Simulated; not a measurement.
# LuRu2Si2, a composed functional: a self-consistent calculation at fixed positions

Program: an electronic-structure code (development build), plane waves with its own PAW datasets. The cell is a known structure type with other elements put in, then strained and with its atoms displaced. It was generated, and needn't be a real material.

## Input

Lengths are in Å, energies in eV and positions fractional. Keys for the starting density, mixing and convergence are left out.

```yaml
crystal:
  lattice:
    - [-0.019089, 4.188493, 0.009547]
    - [3.978131, -0.019089, -0.007689]
    - [1.988268, 2.07384, -4.613453]
  atoms:
    - { symbol: Lu, position: [0.067984, 0.969147, 0.979599] }
    - { symbol: Ru, position: [0.649546, 0.25186, 0.538496] }
    - { symbol: Ru, position: [0.233809, 0.779375, 0.519937] }
    - { symbol: Si, position: [0.29459, 0.409682, 0.334383] }
    - { symbol: Si, position: [0.642319, 0.664558, 0.729899] }
kpoints:
  mp_grid: { grid: [5, 5, 4], shift: [0.0, 0.0, 0.0] }
magnetization:
  spin_polarized: false
scf:
  occupations: { method: tetrahedron }
  lower_state_search: "off"
hamiltonian:
  pseudopotentials: { kind: paw }
  xc: { exchange: r2scan, correlation: pbe }
basis:
  ecutwfc: 500
```

## Result

- Free energy: -27801.1701 eV per cell, -5560.2340 eV per atom (its zero depends on the PAW datasets)
- Valence electrons: 65
- k-points at the start of the run: 51
- Spin: not polarised

Electrons near each atom are the smooth valence density's integral over a sphere (radii in Å: Lu 1.40, Ru 1.40, Si 1.40). The spheres may overlap, only waves up to 11 Å⁻¹ are summed, and the values aren't ionic charges.

| Atom | Electrons |
|---|---|
| Lu 1 | 23.04 |
| Ru 2 | 16.05 |
| Ru 3 | 16.05 |
| Si 4 | 4.83 |
| Si 5 | 4.47 |

Long-wave Fourier components of the smooth valence density, as its integral over the cell times exp(-iG·r), in electrons:

| h k l | d, Å | Re | Im |
|---|---|---|---|
| 0 0 1 | 4.614 | -6.08 | 7.69 |
| 1 0 0 | 3.821 | 10.2 | -10.7 |
| 1 0 1 | 3.807 | 20.6 | -4.85 |
| 0 1 1 | 3.658 | 16.0 | 6.93 |
| 0 1 0 | 3.648 | 18.3 | 4.05 |
| 1 -1 0 | 2.898 | -1.21 | -17.4 |
| 1 1 1 | 2.871 | 0.70 | -3.85 |
| 1 0 -1 | 2.485 | 18.2 | -4.89 |
| 1 0 2 | 2.474 | 13.5 | -2.78 |
| 1 -1 -1 | 2.461 | 22.6 | -1.35 |
| 1 -1 1 | 2.447 | 27.9 | -2.84 |
| 1 1 0 | 2.438 | 28.3 | 0.54 |
| 0 1 2 | 2.438 | 13.8 | 6.13 |
| 1 1 2 | 2.437 | 29.6 | -0.96 |

This state isn't known to be the ground state.
